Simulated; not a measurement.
# HYAu, PBEsol: a self-consistent calculation at fixed positions

Program: an electronic-structure code (development build), plane waves with its own PAW datasets. The cell is a known structure type with other elements put in, then strained and with its atoms displaced. It was generated, and needn't be a real material.

## Input

Lengths are in Å, energies in eV and positions fractional. Keys for the starting density, mixing and convergence are left out.

```yaml
crystal:
  lattice:
    - [0.042518, 2.936971, 2.88437]
    - [2.974086, -0.048459, 2.975347]
    - [2.888284, 2.942147, 0.037342]
  atoms:
    - { symbol: H, position: [0.982795, 0.994618, 0.002165] }
    - { symbol: "Y", position: [0.498049, 0.504703, 0.501773] }
    - { symbol: Au, position: [0.262615, 0.249842, 0.250412] }
kpoints:
  mp_grid: { grid: [5, 5, 5], shift: [0.0, 0.5, 0.5] }
magnetization:
  spin_polarized: false
scf:
  occupations: { method: fermi_dirac }
  lower_state_search: "off"
hamiltonian:
  pseudopotentials: { kind: paw }
  xc: pbesol
basis:
  ecutwfc: 420
```

## Result

- Free energy: -16816.6521 eV per cell, -5605.5507 eV per atom (its zero depends on the PAW datasets)
- Energy extrapolated to zero smearing: -16816.6230 eV per cell
- Valence electrons: 31
- k-points at the start of the run: 63
- Spin: not polarised

Electrons near each atom are the smooth valence density's integral over a sphere (radii in Å: H 0.66, Y 1.40, Au 1.40). The spheres may overlap, only waves up to 11 Å⁻¹ are summed, and the values aren't ionic charges.

| Atom | Electrons |
|---|---|
| H 1 | 0.50 |
| Y 2 | 9.36 |
| Au 3 | 18.28 |

Long-wave Fourier components of the smooth valence density, as its integral over the cell times exp(-iG·r), in electrons:

| h k l | d, Å | Re | Im |
|---|---|---|---|
| 0 1 0 | 3.468 | -5.41 | -12.9 |
| 1 1 1 | 3.393 | -4.26 | 13.1 |
| 0 0 1 | 3.334 | -5.23 | -12.7 |
| 1 0 0 | 3.326 | -6.19 | -12.7 |
| 1 0 1 | 2.963 | -5.71 | 0.98 |
| 1 1 0 | 2.909 | -5.64 | 0.90 |
| 0 1 1 | 2.908 | -5.67 | -0.17 |
| 1 2 1 | 2.103 | 11.1 | -0.74 |
| 0 1 -1 | 2.095 | 11.1 | -0.03 |
| 1 -1 0 | 2.090 | 11.0 | -0.42 |
| 1 1 2 | 2.061 | 10.8 | -0.68 |
| 2 1 1 | 2.058 | 10.6 | -1.12 |
| 1 0 -1 | 2.013 | 10.3 | -0.43 |
| 1 -1 1 | 1.804 | -2.41 | -5.79 |

This state isn't known to be the ground state.
